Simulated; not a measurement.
# O8S2Ni2, PBE: a self-consistent calculation at fixed positions

Program: an electronic-structure code (development build), plane waves with its own PAW datasets. The cell is strained, with displaced atoms. It was generated, and needn't be a real material.

## Input

Lengths are in Å, energies in eV and positions fractional. Keys for the starting density, mixing and convergence are left out.

```yaml
crystal:
  lattice:
    - [2.525515, 3.904746, -0.0264]
    - [2.51939, -3.900719, 0.039529]
    - [-0.016142, 0.053285, -6.190987]
  atoms:
    - { symbol: O, position: [0.263674, 0.75345, 0.952584] }
    - { symbol: O, position: [0.753777, 0.247111, 0.452933] }
    - { symbol: O, position: [0.748902, 0.246052, 0.048451] }
    - { symbol: O, position: [0.244987, 0.742509, 0.555798] }
    - { symbol: S, position: [0.360587, 0.634487, 0.760451] }
    - { symbol: S, position: [0.63726, 0.363654, 0.242206] }
    - { symbol: Ni, position: [0.996984, 0.009157, 0.001635] }
    - { symbol: Ni, position: [0.995988, 0.993255, 0.504177] }
    - { symbol: O, position: [0.72685, 0.771061, 0.742364] }
    - { symbol: O, position: [0.261972, 0.222867, 0.250803] }
    - { symbol: O, position: [0.770307, 0.74296, 0.247963] }
    - { symbol: O, position: [0.229298, 0.278823, 0.74848] }
kpoints:
  mp_grid: { grid: [4, 4, 3], shift: [0.0, 0.5, 0.5] }
magnetization:
  spin_polarized: false
scf:
  occupations: { method: fermi_dirac }
  lower_state_search: "off"
hamiltonian:
  pseudopotentials: { kind: paw }
  xc: pbe
basis:
  ecutwfc: 420
```

## Result

- Free energy: -18013.5792 eV per cell, -1501.1316 eV per atom (its zero depends on the PAW datasets)
- Energy extrapolated to zero smearing: -18013.4655 eV per cell
- Valence electrons: 96
- k-points at the start of the run: 24
- Spin: not polarised

Electrons near each atom are the smooth valence density's integral over a sphere (radii in Å: O 0.95, S 1.32, Ni 1.38). The spheres may overlap, only waves up to 11 Å⁻¹ are summed, and the values aren't ionic charges.

| Atom | Electrons |
|---|---|
| O 1 | 5.98 |
| O 2 | 5.77 |
| O 3 | 5.94 |
| O 4 | 5.85 |
| S 5 | 9.49 |
| S 6 | 8.53 |
| Ni 7 | 18.04 |
| Ni 8 | 18.08 |
| O 9 | 5.88 |
| O 10 | 5.82 |
| O 11 | 5.80 |
| O 12 | 5.93 |

Long-wave Fourier components of the smooth valence density, as its integral over the cell times exp(-iG·r), in electrons:

| h k l | d, Å | Re | Im |
|---|---|---|---|
| 0 0 1 | 6.190 | 0.28 | 0.52 |
| 1 0 0 | 4.240 | 25.9 | 0.59 |
| 0 1 0 | 4.234 | 26.3 | -0.12 |
| 1 -1 0 | 3.902 | 27.8 | 2.43 |
| 0 1 -1 | 3.517 | 10.3 | -0.66 |
| 1 0 1 | 3.506 | 9.37 | -0.46 |
| 1 0 -1 | 3.490 | -11.0 | -0.14 |
| 0 1 1 | 3.473 | -9.94 | -2.14 |
| 1 -1 1 | 3.327 | -10.1 | 1.21 |
| 1 -1 -1 | 3.276 | 9.33 | 1.57 |
| 0 0 2 | 3.095 | 19.3 | -1.95 |
| 1 1 0 | 2.522 | 27.6 | 0.49 |
| 0 1 -2 | 2.515 | 26.1 | 0.36 |
| 1 0 2 | 2.506 | 26.8 | -0.26 |

This state isn't known to be the ground state.
